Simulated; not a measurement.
# Ag2F2Cl, a composed functional: a self-consistent calculation at fixed positions

Program: an electronic-structure code (development build), plane waves with its own PAW datasets. The cell is a crystal's, with a point defect. It was generated, and needn't be a real material.

## Input

Lengths are in Å, energies in eV and positions fractional. Keys for the starting density, mixing and convergence are left out.

```yaml
crystal:
  lattice:
    - [-2.843488, 5.891455, 2.779788]
    - [2.63781, -0.023529, 2.621168]
    - [2.684849, 2.901692, -0.070567]
  atoms:
    - { symbol: Ag, position: [0.986751, 0.903004, 0.040823] }
    - { symbol: Ag, position: [0.476777, 0.496132, 0.042464] }
    - { symbol: F, position: [0.222941, 0.753094, 0.525895] }
    - { symbol: F, position: [0.765046, 0.2681, 0.46857] }
    - { symbol: Cl, position: [0.117796, 0.345952, 0.225823] }
kpoints:
  mp_grid: { grid: [3, 6, 6], shift: [0.0, 0.0, 0.0] }
magnetization:
  spin_polarized: false
scf:
  occupations: { method: fermi_dirac, width: 0.015 }
  lower_state_search: "off"
hamiltonian:
  pseudopotentials: { kind: paw }
  xc:
    exchange: { pbe: { weight: 1.0, kappa: 0.453, mu: 0.2631 } }
    correlation: { pbe: { weight: 1.0, beta: 0.0401 } }
basis:
  ecutwfc: 420
```

## Result

- Free energy: -17944.2977 eV per cell, -3588.8595 eV per atom (its zero depends on the PAW datasets)
- Energy extrapolated to zero smearing: -17944.2965 eV per cell
- Valence electrons: 59
- k-points at the start of the run: 56
- Spin: not polarised

Electrons near each atom are the smooth valence density's integral over a sphere (radii in Å: Ag 1.40, F 0.96, Cl 1.28). The spheres may overlap, only waves up to 11 Å⁻¹ are summed, and the values aren't ionic charges.

| Atom | Electrons |
|---|---|
| Ag 1 | 18.11 |
| Ag 2 | 17.78 |
| F 3 | 6.64 |
| F 4 | 6.60 |
| Cl 5 | 6.43 |

Long-wave Fourier components of the smooth valence density, as its integral over the cell times exp(-iG·r), in electrons:

| h k l | d, Å | Re | Im |
|---|---|---|---|
| 1 0 0 | 6.576 | 6.29 | -5.07 |
| 1 0 1 | 3.476 | -1.87 | -4.18 |
| 2 0 0 | 3.288 | 15.3 | 1.39 |
| 0 0 1 | 3.240 | 15.0 | -10.8 |
| 0 1 0 | 3.227 | -5.10 | 4.11 |
| 0 1 1 | 3.223 | -5.34 | 9.51 |
| 1 -1 0 | 3.156 | 13.6 | -2.45 |
| 1 1 1 | 3.123 | 12.1 | 7.72 |
| 2 0 1 | 2.929 | 32.3 | -0.61 |
| 1 -1 -1 | 2.709 | 29.2 | 3.01 |
| 1 1 0 | 2.693 | 27.7 | 8.48 |
| 2 -1 0 | 2.574 | -0.70 | -6.38 |
| 1 0 -1 | 2.548 | -0.73 | 0.74 |
| 2 1 1 | 2.539 | -1.82 | 7.23 |

This state isn't known to be the ground state.
